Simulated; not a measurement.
# B4Au2Tb2H4, PBE: a self-consistent calculation at fixed positions

Program: an electronic-structure code (development build), plane waves with its own PAW datasets. The cell is a stack of two films. It was generated, and needn't be a real material.

## Input

Lengths are in Å, energies in eV and positions fractional. Keys for the starting density, mixing and convergence are left out.

```yaml
crystal:
  lattice:
    - [3.380007, -0.107987, 0.02396]
    - [1.569229, 3.838496, 0.049141]
    - [0.076598, 0.106226, 11.184494]
  atoms:
    - { symbol: B, position: [0.512352, 0.550825, 0.135066] }
    - { symbol: B, position: [0.790161, 0.980043, 0.351307] }
    - { symbol: B, position: [0.014247, 0.508089, 0.063251] }
    - { symbol: B, position: [0.311824, 0.860046, 0.269912] }
    - { symbol: Au, position: [0.754827, 0.996062, 0.107816] }
    - { symbol: Au, position: [0.058353, 0.377075, 0.315179] }
    - { symbol: Tb, position: [0.952673, 0.062698, 0.572675] }
    - { symbol: Tb, position: [0.246288, 0.39061, 0.827171] }
    - { symbol: H, position: [0.311837, 0.386307, 0.639635] }
    - { symbol: H, position: [0.631401, 0.727848, 0.885077] }
    - { symbol: H, position: [0.591705, 0.729792, 0.51995] }
    - { symbol: H, position: [0.919927, 0.083745, 0.758247] }
kpoints:
  mp_grid: { grid: [6, 5, 2], shift: [0.0, 0.5, 0.0] }
magnetization:
  spin_polarized: false
scf:
  occupations: { method: fermi_dirac }
  lower_state_search: "off"
hamiltonian:
  pseudopotentials: { kind: paw }
  xc: pbe
basis:
  ecutwfc: 420
```

## Result

- Free energy: -46859.2019 eV per cell, -3904.9335 eV per atom (its zero depends on the PAW datasets)
- Energy extrapolated to zero smearing: -46858.4115 eV per cell
- Valence electrons: 92
- k-points at the start of the run: 32
- Spin: not polarised

Electrons near each atom are the smooth valence density's integral over a sphere (radii in Å: B 1.15, Au 1.40, Tb 1.40, H 0.66). The spheres may overlap, only waves up to 11 Å⁻¹ are summed, and the values aren't ionic charges.

| Atom | Electrons |
|---|---|
| B 1 | 2.97 |
| B 2 | 2.78 |
| B 3 | 2.96 |
| B 4 | 2.91 |
| Au 5 | 18.18 |
| Au 6 | 18.09 |
| Tb 7 | 16.92 |
| Tb 8 | 16.89 |
| H 9 | 0.69 |
| H 10 | 0.64 |
| H 11 | 0.64 |
| H 12 | 0.70 |

Long-wave Fourier components of the smooth valence density, as its integral over the cell times exp(-iG·r), in electrons:

| h k l | d, Å | Re | Im |
|---|---|---|---|
| 0 0 1 | 11.182 | 0.75 | -9.93 |
| 0 0 2 | 5.591 | -8.52 | -4.78 |
| 0 1 0 | 3.886 | 5.31 | -20.4 |
| 0 0 3 | 3.727 | -8.30 | 2.80 |
| 0 1 1 | 3.693 | -1.47 | 1.29 |
| 0 1 -1 | 3.648 | -8.31 | 8.67 |
| 0 1 2 | 3.221 | 26.4 | -22.9 |
| 1 0 0 | 3.170 | 22.6 | 0.01 |
| 0 1 -2 | 3.162 | 9.69 | 37.9 |
| 1 0 1 | 3.054 | -1.39 | -2.34 |
| 1 0 -1 | 3.045 | -25.4 | 6.45 |
| 1 1 0 | 3.026 | -6.29 | 14.1 |
| 1 1 1 | 2.937 | -14.5 | 21.8 |
| 1 1 -1 | 2.906 | -5.27 | 7.65 |

This state isn't known to be the ground state.
